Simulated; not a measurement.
# N4S4C4Eu2, PBE: a self-consistent calculation at fixed positions

Program: an electronic-structure code (development build), plane waves with its own PAW datasets. The cell matches entry 1532302 of the Crystallography Open Database, at 1.019 times its volume per atom.

## Input

Lengths are in Å, energies in eV and positions fractional. Keys for the starting density, mixing and convergence are left out.

```yaml
crystal:
  lattice:
    - [4.927001, 3.324581, 0.0]
    - [4.927001, -3.324581, 0.0]
    - [0.226311, 0.0, -8.204692]
  atoms:
    - { symbol: "N", position: [0.7179, 0.1629, 0.4466] }
    - { symbol: "N", position: [0.8371, 0.2821, 0.0534] }
    - { symbol: "N", position: [0.2821, 0.8371, 0.5534] }
    - { symbol: "N", position: [0.1629, 0.7179, 0.9466] }
    - { symbol: S, position: [0.2408, 0.3502, 0.3258] }
    - { symbol: S, position: [0.6498, 0.7592, 0.1742] }
    - { symbol: S, position: [0.7592, 0.6498, 0.6742] }
    - { symbol: S, position: [0.3502, 0.2408, 0.8258] }
    - { symbol: C, position: [0.5194, 0.2444, 0.398] }
    - { symbol: C, position: [0.7556, 0.4806, 0.102] }
    - { symbol: C, position: [0.4806, 0.7556, 0.602] }
    - { symbol: C, position: [0.2444, 0.5194, 0.898] }
    - { symbol: Eu, position: [0.09767, 0.90233, 0.25] }
    - { symbol: Eu, position: [0.90233, 0.09767, 0.75] }
kpoints:
  mp_grid: { grid: [3, 3, 3], shift: [0.5, 0.5, 0.0] }
magnetization:
  spin_polarized: false
scf:
  occupations: { method: fermi_dirac }
  lower_state_search: "off"
hamiltonian:
  pseudopotentials: { kind: paw }
  xc: pbe
basis:
  ecutwfc: 420
```

## Result

- Free energy: -23672.5191 eV per cell, -1690.8942 eV per atom (its zero depends on the PAW datasets)
- Energy extrapolated to zero smearing: -23671.6004 eV per cell
- Valence electrons: 94
- k-points at the start of the run: 10
- Spin: not polarised

Electrons near each atom are the smooth valence density's integral over a sphere (radii in Å: N 1.02, S 1.32, C 1.06, Eu 1.40). The spheres may overlap, only waves up to 11 Å⁻¹ are summed, and the values aren't ionic charges.

| Atom | Electrons |
|---|---|
| N 1 | 5.34 |
| N 2 | 5.34 |
| N 3 | 5.34 |
| N 4 | 5.34 |
| S 5 | 5.63 |
| S 6 | 5.63 |
| S 7 | 5.63 |
| S 8 | 5.63 |
| C 9 | 4.82 |
| C 10 | 4.82 |
| C 11 | 4.82 |
| C 12 | 4.82 |
| Eu 13 | 14.68 |
| Eu 14 | 14.68 |

Long-wave Fourier components of the smooth valence density, as its integral over the cell times exp(-iG·r), in electrons:

| h k l | d, Å | Re | Im |
|---|---|---|---|
| 0 1 0 | 5.511 | 14.1 | 0.00 |
| 1 0 0 | 5.511 | 14.1 | 0.00 |
| 1 1 0 | 4.925 | 25.4 | 0.00 |
| 0 1 1 | 4.608 | -1.28 | 0.00 |
| 1 0 1 | 4.608 | 1.28 | 0.00 |
| 0 1 -1 | 4.543 | -15.1 | 0.00 |
| 1 0 -1 | 4.543 | 15.1 | 0.00 |
| 0 0 2 | 4.102 | -16.7 | 0.00 |
| 1 -1 0 | 3.325 | 1.41 | 0.00 |
| 0 1 2 | 3.315 | -2.28 | 0.00 |
| 1 0 2 | 3.315 | -2.28 | 0.00 |
| 0 1 -2 | 3.267 | -26.7 | 0.00 |
| 1 0 -2 | 3.267 | -26.7 | 0.00 |
| 1 1 2 | 3.196 | -26.4 | 0.00 |

This state isn't known to be the ground state.
